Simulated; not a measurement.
# Cl4Os, PBE with spin-orbit coupling: a self-consistent calculation at fixed positions

Program: an electronic-structure code (development build), plane waves with its own PAW datasets. The cell matches entry 4343760 of the Crystallography Open Database, at 0.998 times its volume per atom.

## Input

Lengths are in Å, energies in eV and positions fractional. Keys for the starting density, mixing and convergence are left out.

```yaml
crystal:
  lattice:
    - [3.962308, 4.160699, 0.0]
    - [3.962308, -4.160699, 0.0]
    - [0.0, 0.0, -3.558032]
  atoms:
    - { symbol: Cl, position: [0.1894, 0.8106, 0.5] }
    - { symbol: Cl, position: [0.8106, 0.1894, 0.5] }
    - { symbol: Os, position: [0.0, 0.0, 0.0] }
    - { symbol: Cl, position: [0.2852, 0.2852, 0.0] }
    - { symbol: Cl, position: [0.7148, 0.7148, 0.0] }
kpoints:
  mp_grid: { grid: [3, 3, 5], shift: [0.0, 0.0, 0.5] }
magnetization:
  noncollinear: true
  spin_orbit: true
scf:
  occupations: { method: fermi_dirac }
hamiltonian:
  pseudopotentials: { kind: paw_fr }
  xc: pbe
basis:
  ecutwfc: 420
```

## Result

- Free energy: -15733.7906 eV per cell, -3146.7581 eV per atom (its zero depends on the PAW datasets)
- Energy extrapolated to zero smearing: -15733.7177 eV per cell
- Valence electrons: 44
- k-points at the start of the run: 12
- Spin: spinor wavefunctions, with every site's spin moment under 0.01 μB

Electrons near each atom are the smooth valence density's integral over a sphere (radii in Å: Cl 1.28, Os 1.40). The spheres may overlap, only waves up to 11 Å⁻¹ are summed, and the values aren't ionic charges.

| Atom | Electrons |
|---|---|
| Cl 1 | 6.28 |
| Cl 2 | 6.28 |
| Os 3 | 14.93 |
| Cl 4 | 6.24 |
| Cl 5 | 6.24 |

Long-wave Fourier components of the smooth valence density, as its integral over the cell times exp(-iG·r), in electrons:

| h k l | d, Å | Re | Im |
|---|---|---|---|
| 0 1 0 | 5.739 | 15.1 | 0.00 |
| 1 0 0 | 5.739 | 15.1 | 0.00 |
| 1 -1 0 | 4.161 | 14.3 | 0.00 |
| 1 1 0 | 3.962 | 11.8 | 0.00 |
| 0 0 1 | 3.558 | 10.3 | 0.00 |
| 0 1 1 | 3.024 | 4.94 | 0.00 |
| 0 1 -1 | 3.024 | 4.94 | 0.00 |
| 1 0 1 | 3.024 | 4.94 | 0.00 |
| 1 0 -1 | 3.024 | 4.94 | 0.00 |
| 0 2 0 | 2.869 | -1.92 | 0.00 |
| 2 0 0 | 2.869 | -1.92 | 0.00 |
| 1 -1 1 | 2.704 | 18.1 | 0.00 |
| 1 -1 -1 | 2.704 | 18.1 | 0.00 |
| 1 1 1 | 2.647 | -3.01 | 0.00 |

A later search on this cell and these settings reached a state 11 meV per atom lower, so the state above isn't the ground state.
